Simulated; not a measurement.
# Si2Nd, PBE: a self-consistent calculation at fixed positions

Program: an electronic-structure code (development build), plane waves with its own PAW datasets. The cell is a known structure type with other elements put in, at an estimated volume. It was generated, and needn't be a real material.

## Input

Lengths are in Å, energies in eV and positions fractional. Keys for the starting density, mixing and convergence are left out.

```yaml
crystal:
  lattice:
    - [1.880449, 3.25703, 0.0]
    - [-1.880449, 3.25703, 0.0]
    - [0.0, 0.0, 4.358438]
  atoms:
    - { symbol: Si, position: [0.3333, 0.3334, 0.5] }
    - { symbol: Si, position: [0.6666, 0.6667, 0.5] }
    - { symbol: Nd, position: [0.0, 0.0, 0.0] }
kpoints:
  mp_grid: { grid: [6, 6, 4], shift: [0.0, 0.0, 0.5] }
magnetization:
  spin_polarized: false
scf:
  occupations: { method: fermi_dirac, width: 0.0157 }
  lower_state_search: "off"
hamiltonian:
  pseudopotentials: { kind: paw }
  xc: pbe
basis:
  ecutwfc: 420
```

## Result

- Free energy: -8602.3816 eV per cell, -2867.4605 eV per atom (its zero depends on the PAW datasets)
- Energy extrapolated to zero smearing: -8602.3707 eV per cell
- Valence electrons: 22
- k-points at the start of the run: 26
- Spin: not polarised

Electrons near each atom are the smooth valence density's integral over a sphere (radii in Å: Si 1.40, Nd 1.40). The spheres may overlap, only waves up to 11 Å⁻¹ are summed, and the values aren't ionic charges.

| Atom | Electrons |
|---|---|
| Si 1 | 4.05 |
| Si 2 | 4.05 |
| Nd 3 | 11.66 |

Long-wave Fourier components of the smooth valence density, as the integral over the cell of the density times exp(-iG·r), in electrons:

| h k l | d, Å | Re | Im |
|---|---|---|---|
| 0 0 1 | 4.358 | 5.00 | 0.00 |
| 0 1 0 | 3.257 | 5.82 | 0.00 |
| 1 0 0 | 3.257 | 5.82 | 0.00 |
| 1 1 0 | 3.257 | 5.82 | 0.00 |
| 0 1 1 | 2.609 | 6.00 | 0.00 |
| 0 1 -1 | 2.609 | 6.00 | 0.00 |
| 1 0 1 | 2.609 | 6.00 | 0.00 |
| 1 0 -1 | 2.609 | 6.00 | 0.00 |
| 1 1 1 | 2.609 | 6.00 | 0.00 |
| 1 1 -1 | 2.609 | 6.00 | 0.00 |
| 0 0 2 | 2.179 | 4.21 | 0.00 |
| 1 -1 0 | 1.880 | 2.48 | 0.00 |
| 1 2 0 | 1.880 | 2.48 | 0.00 |
| 2 1 0 | 1.880 | 2.48 | 0.00 |

This state isn't known to be the ground state. Spin polarisation was switched off, and a magnetic state may lie much lower.
